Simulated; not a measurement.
# Mn2O2, r2SCAN +U: a self-consistent calculation at fixed positions

Program: an electronic-structure code (development build), plane waves with its own PAW datasets. The cell is a known structure type with other elements put in, at an estimated volume. It was generated, and needn't be a real material.

## Input

Lengths are in Å, energies in eV and positions fractional. Keys for the starting density, mixing and convergence are left out.

```yaml
crystal:
  lattice:
    - [4.51597763, 2.25798882, 2.25798882]
    - [2.25798882, 4.51597763, 2.25798882]
    - [2.25798882, 2.25798882, 4.51597763]
  atoms:
    - { symbol: Mn, position: [0.0, 0.0, 0.0], spin: 5.0 }
    - { symbol: Mn, position: [0.5, 0.5, 0.5], spin: -5.0 }
    - { symbol: O, position: [0.25, 0.25, 0.25] }
    - { symbol: O, position: [0.75, 0.75, 0.75] }
kpoints:
  mp_grid: { grid: [7, 7, 7], shift: [0.5, 0.5, 0.5] }
magnetization:
  spin_polarized: true
scf:
  occupations: { method: fermi_dirac }
hamiltonian:
  pseudopotentials: { kind: paw }
  xc: r2scan
  hubbard:
    projectors: all-electron-ortho-atomic
    sites: [{ species: Mn, l: d, u_eff: 3.1 }]
basis:
  ecutwfc: 500
```

## Result

- Free energy: -8946.4462 eV per cell, -2236.6115 eV per atom (its zero depends on the PAW datasets)
- Energy extrapolated to zero smearing: -8946.4462 eV per cell
- Valence electrons: 42
- k-points at the start of the run: 44
- Spin: collinear
- Total spin moment of the cell: about 0.0 μB

Electrons near each atom are the smooth valence density's integral over a sphere (radii in Å: Mn 1.40, O 0.95). The spheres may overlap, only waves up to 11 Å⁻¹ are summed, and the values aren't ionic charges. The spin moments are the program's own, from other spheres that don't overlap.

| Atom | Electrons | Spin moment, μB |
|---|---|---|
| Mn 1 | 14.01 | 4.33 |
| Mn 2 | 14.01 | -4.33 |
| O 3 | 5.70 | 0.00 |
| O 4 | 5.70 | 0.00 |

Long-wave Fourier components of the smooth valence density, as its integral over the cell times exp(-iG·r), in electrons:

| h k l | d, Å | Re | Im |
|---|---|---|---|
| 2 2 2 | 2.607 | 10.7 | 0.00 |
| 0 1 1 | 2.607 | 10.7 | 0.00 |
| 1 0 1 | 2.607 | 10.7 | 0.00 |
| 1 1 0 | 2.607 | 10.7 | 0.00 |
| 1 2 1 | 2.258 | 24.1 | 0.00 |
| 2 1 1 | 2.258 | 24.1 | 0.00 |
| 1 1 2 | 2.258 | 24.1 | 0.00 |
| 3 3 2 | 1.597 | 15.7 | 0.00 |
| 3 2 3 | 1.597 | 15.7 | 0.00 |
| 2 3 3 | 1.597 | 15.7 | 0.00 |
| 1 -1 0 | 1.597 | 15.7 | 0.00 |
| 0 1 -1 | 1.597 | 15.7 | 0.00 |
| 1 0 -1 | 1.597 | 15.7 | 0.00 |
| 4 3 3 | 1.362 | 6.32 | 0.00 |

This state isn't known to be the ground state.
